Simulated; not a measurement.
# Li4V4O12, PBE +U: a self-consistent calculation at fixed positions

Program: an electronic-structure code (development build), plane waves with its own PAW datasets. The cell is a known structure type with other elements put in, at an estimated volume. It was generated, and needn't be a real material.

## Input

Lengths are in Å, energies in eV and positions fractional. Keys for the starting density, mixing and convergence are left out.

```yaml
crystal:
  lattice:
    - [5.21148259, 0.0, 0.0]
    - [-2.60574129, 4.51327977, 0.0]
    - [-5.21148259, 3.00885318, 9.09021566]
  atoms:
    - { symbol: Li, position: [0.25, 0.75, 0.375], spin: 0.0 }
    - { symbol: Li, position: [0.25, 0.75, 0.875], spin: 0.0 }
    - { symbol: Li, position: [0.75, 0.25, 0.125], spin: 0.0 }
    - { symbol: Li, position: [0.75, 0.25, 0.625], spin: 0.0 }
    - { symbol: V, position: [0.0, 0.0, 0.0], spin: 2.0 }
    - { symbol: V, position: [0.0, 0.0, 0.5], spin: 2.0 }
    - { symbol: V, position: [0.5, 0.5, 0.25], spin: 2.0 }
    - { symbol: V, position: [0.5, 0.5, 0.75], spin: 2.0 }
    - { symbol: O, position: [0.1431, 0.25, 0.12495], spin: 0.0 }
    - { symbol: O, position: [0.1431, 0.25, 0.62495], spin: 0.0 }
    - { symbol: O, position: [0.75, 0.6432, 0.12495], spin: 0.0 }
    - { symbol: O, position: [0.75, 0.6432, 0.62495], spin: 0.0 }
    - { symbol: O, position: [0.3568, 0.8569, 0.12495], spin: 0.0 }
    - { symbol: O, position: [0.3568, 0.8569, 0.62495], spin: 0.0 }
    - { symbol: O, position: [0.8569, 0.75, 0.37505], spin: 0.0 }
    - { symbol: O, position: [0.8569, 0.75, 0.87505], spin: 0.0 }
    - { symbol: O, position: [0.25, 0.3568, 0.37505], spin: 0.0 }
    - { symbol: O, position: [0.25, 0.3568, 0.87505], spin: 0.0 }
    - { symbol: O, position: [0.6432, 0.1431, 0.37505], spin: 0.0 }
    - { symbol: O, position: [0.6432, 0.1431, 0.87505], spin: 0.0 }
kpoints:
  mp_grid: { grid: [4, 4, 2], shift: [0.0, 0.0, 0.5] }
magnetization:
  spin_polarized: true
scf:
  occupations: { method: fermi_dirac, width: 0.0389 }
hamiltonian:
  pseudopotentials: { kind: paw }
  xc: pbe
  hubbard:
    projectors: all-electron-ortho-atomic
    sites: [{ species: V, l: d, u: 7.11, j: 0.41 }]
basis:
  ecutwfc: 420
```

## Result

- Free energy: -19262.5781 eV per cell, -963.1289 eV per atom (its zero depends on the PAW datasets)
- Energy extrapolated to zero smearing: -19262.5557 eV per cell
- Valence electrons: 136
- k-points at the start of the run: 16 (the crystal's symmetry wasn't imposed)
- Spin: collinear
- Total spin moment of the cell: about 0.0 μB

Electrons near each atom are the smooth valence density's integral over a sphere (radii in Å: Li 1.40, V 1.40, O 0.95). The spheres may overlap, only waves up to 11 Å⁻¹ are summed, and the values aren't ionic charges. The spin moments are the program's own, from other spheres that don't overlap.

| Atom | Electrons | Spin moment, μB |
|---|---|---|
| Li 1 | 2.97 | 0.00 |
| Li 2 | 2.97 | 0.00 |
| Li 3 | 2.97 | 0.00 |
| Li 4 | 2.97 | 0.00 |
| V 5 | 12.84 | 0.92 |
| V 6 | 12.84 | 0.92 |
| V 7 | 12.83 | 0.92 |
| V 8 | 12.83 | 0.92 |
| O 9 | 5.63 | -0.33 |
| O 10 | 5.63 | -0.33 |
| O 11 | 5.63 | -0.33 |
| O 12 | 5.63 | -0.33 |
| O 13 | 5.62 | -0.40 |
| O 14 | 5.62 | -0.40 |
| O 15 | 5.63 | -0.33 |
| O 16 | 5.63 | -0.33 |
| O 17 | 5.63 | -0.33 |
| O 18 | 5.63 | -0.33 |
| O 19 | 5.62 | -0.40 |
| O 20 | 5.62 | -0.40 |

Long-wave Fourier components of the smooth valence density, as the integral over the cell of the density times exp(-iG·r), in electrons:

| h k l | d, Å | Re | Im |
|---|---|---|---|
| 0 0 2 | 4.545 | 0.04 | 0.00 |
| 0 1 0 | 4.285 | -0.04 | 0.00 |
| 1 0 0 | 4.285 | 0.06 | 0.00 |
| 0 1 2 | 3.763 | 40.0 | 0.00 |
| 1 0 -2 | 3.763 | 40.0 | 0.00 |
| 1 -1 0 | 3.763 | 40.1 | 0.00 |
| 0 1 -2 | 2.720 | 27.6 | 0.00 |
| 1 0 2 | 2.720 | 27.6 | 0.00 |
| 1 -1 -4 | 2.720 | 27.7 | 0.00 |
| 1 1 0 | 2.606 | 14.2 | 0.00 |
| 1 -2 -2 | 2.606 | 14.1 | 0.00 |
| 2 -1 -2 | 2.606 | 14.1 | 0.00 |
| 0 1 4 | 2.334 | -0.13 | 0.00 |
| 1 0 -4 | 2.334 | 0.13 | 0.00 |

This state isn't known to be the ground state.
